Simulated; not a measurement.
# Ba2Co2S4, r2SCAN: a self-consistent calculation at fixed positions

Program: an electronic-structure code (development build), plane waves with its own PAW datasets. The cell matches entry 2020225 of the Crystallography Open Database, at 0.984 times its volume per atom.

## Input

Lengths are in Å, energies in eV and positions fractional. Keys for the starting density, mixing and convergence are left out.

```yaml
crystal:
  lattice:
    - [4.54563951, 0.0, 0.0]
    - [0.0, 8.88936112, 0.0]
    - [-4.51118416, 0.0, 4.5491308]
  atoms:
    - { symbol: Ba, position: [0.0, 0.1976, 0.25] }
    - { symbol: Ba, position: [0.0, 0.8024, 0.75] }
    - { symbol: Co, position: [0.0, 0.5938, 0.25], spin: 3.0 }
    - { symbol: Co, position: [0.0, 0.4062, 0.75], spin: -3.0 }
    - { symbol: S, position: [0.0, 0.849, 0.25] }
    - { symbol: S, position: [0.0, 0.151, 0.75] }
    - { symbol: S, position: [0.5, 0.5, 0.25] }
    - { symbol: S, position: [0.5, 0.5, 0.75] }
kpoints:
  mp_grid: { grid: [6, 2, 4], shift: [0.5, 0.0, 0.0] }
magnetization:
  spin_polarized: true
scf:
  occupations: { method: fermi_dirac, width: 0.0169 }
hamiltonian:
  pseudopotentials: { kind: paw }
  xc: r2scan
basis:
  ecutwfc: 500
```

## Result

- Free energy: -25826.3732 eV per cell, -3228.2967 eV per atom (its zero depends on the PAW datasets)
- Energy extrapolated to zero smearing: -25826.3717 eV per cell
- Valence electrons: 78
- k-points at the start of the run: 24
- Spin: collinear
- Total spin moment of the cell: about 0.0 μB

Electrons near each atom are the smooth valence density's integral over a sphere (radii in Å: Ba 1.40, Co 1.39, S 1.32). The spheres may overlap, only waves up to 11 Å⁻¹ are summed, and the values aren't ionic charges. The spin moments are the program's own, from other spheres that don't overlap.

| Atom | Electrons | Spin moment, μB |
|---|---|---|
| Ba 1 | 7.35 | 0.01 |
| Ba 2 | 7.35 | -0.01 |
| Co 3 | 16.50 | 2.18 |
| Co 4 | 16.50 | -2.16 |
| S 5 | 5.40 | 0.07 |
| S 6 | 5.40 | -0.06 |
| S 7 | 5.47 | 0.01 |
| S 8 | 5.47 | 0.00 |

Long-wave Fourier components of the smooth valence density, as the integral over the cell of the density times exp(-iG·r), in electrons:

| h k l | d, Å | Re | Im |
|---|---|---|---|
| 0 1 0 | 8.889 | -26.0 | 0.00 |
| 0 2 0 | 4.445 | 7.58 | 0.00 |
| 0 1 1 | 4.050 | 12.3 | 0.00 |
| 0 1 -1 | 4.050 | -12.3 | 0.00 |
| 1 1 -1 | 4.047 | -12.3 | 0.00 |
| 1 -1 -1 | 4.047 | 12.3 | 0.00 |
| 1 0 0 | 3.228 | 33.6 | 0.00 |
| 1 0 -2 | 3.203 | -33.4 | 0.00 |
| 0 2 1 | 3.179 | -22.8 | 0.00 |
| 0 2 -1 | 3.179 | 22.8 | 0.00 |
| 1 2 -1 | 3.178 | 22.8 | 0.00 |
| 1 -2 -1 | 3.178 | -22.8 | 0.00 |
| 1 1 0 | 3.034 | -10.0 | -0.03 |
| 1 -1 0 | 3.034 | -10.0 | 0.03 |

This state isn't known to be the ground state.
